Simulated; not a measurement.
# Yb4Ge4Ni4, r2SCAN: a self-consistent calculation at fixed positions

Program: an electronic-structure code (development build), plane waves with its own PAW datasets. The cell is a known structure type with other elements put in, at an estimated volume. It was generated, and needn't be a real material.

## Input

Lengths are in Å, energies in eV and positions fractional. Keys for the starting density, mixing and convergence are left out.

```yaml
crystal:
  lattice:
    - [6.487458, 0.0, 0.0]
    - [0.0, 4.075143, 0.0]
    - [0.0, 0.0, 7.319501]
  atoms:
    - { symbol: Yb, position: [0.99007, 0.25, 0.68997] }
    - { symbol: Yb, position: [0.50993, 0.75, 0.18997] }
    - { symbol: Yb, position: [0.49007, 0.25, 0.81003] }
    - { symbol: Yb, position: [0.00993, 0.75, 0.31003] }
    - { symbol: Ge, position: [0.2106, 0.25, 0.1148] }
    - { symbol: Ge, position: [0.2894, 0.75, 0.6148] }
    - { symbol: Ge, position: [0.7106, 0.25, 0.3852] }
    - { symbol: Ge, position: [0.7894, 0.75, 0.8852] }
    - { symbol: Ni, position: [0.33885, 0.25, 0.43805] }
    - { symbol: Ni, position: [0.16115, 0.75, 0.93805] }
    - { symbol: Ni, position: [0.83885, 0.25, 0.06195] }
    - { symbol: Ni, position: [0.66115, 0.75, 0.56195] }
kpoints:
  mp_grid: { grid: [3, 5, 3], shift: [0.5, 0.5, 0.0] }
magnetization:
  spin_polarized: false
scf:
  occupations: { method: fermi_dirac }
  lower_state_search: standard
hamiltonian:
  pseudopotentials: { kind: paw }
  xc: r2scan
basis:
  ecutwfc: 500
```

## Result

- Free energy: -95823.8972 eV per cell, -7985.3248 eV per atom (its zero depends on the PAW datasets)
- Energy extrapolated to zero smearing: -95823.6221 eV per cell
- Valence electrons: 224
- k-points at the start of the run: 12
- Spin: not polarised

Electrons near each atom are the smooth valence density's integral over a sphere (radii in Å: Yb 1.40, Ge 1.40, Ni 1.38). The spheres may overlap, only waves up to 11 Å⁻¹ are summed, and the values aren't ionic charges.

| Atom | Electrons |
|---|---|
| Yb 1 | 22.20 |
| Yb 2 | 22.20 |
| Yb 3 | 22.20 |
| Yb 4 | 22.20 |
| Ge 5 | 13.38 |
| Ge 6 | 13.38 |
| Ge 7 | 13.38 |
| Ge 8 | 13.38 |
| Ni 9 | 17.89 |
| Ni 10 | 17.89 |
| Ni 11 | 17.89 |
| Ni 12 | 17.89 |

Long-wave Fourier components of the smooth valence density, as its integral over the cell times exp(-iG·r), in electrons:

| h k l | d, Å | Re | Im |
|---|---|---|---|
| 1 0 1 | 4.855 | 10.4 | 0.00 |
| 1 0 -1 | 4.855 | 10.4 | 0.00 |
| 0 0 2 | 3.660 | -5.44 | 0.00 |
| 0 1 1 | 3.561 | 16.5 | 0.00 |
| 0 1 -1 | 3.561 | -16.5 | 0.00 |
| 2 0 0 | 3.244 | 7.49 | 0.00 |
| 1 0 2 | 3.188 | -2.38 | 0.00 |
| 1 0 -2 | 3.188 | 2.38 | 0.00 |
| 1 1 1 | 3.121 | 13.3 | 0.00 |
| 1 1 -1 | 3.121 | 13.3 | 0.00 |
| 1 -1 1 | 3.121 | -13.3 | 0.00 |
| 1 -1 -1 | 3.121 | -13.3 | 0.00 |
| 2 0 1 | 2.966 | -1.20 | 0.00 |
| 2 0 -1 | 2.966 | 1.20 | 0.00 |

This state isn't known to be the ground state.
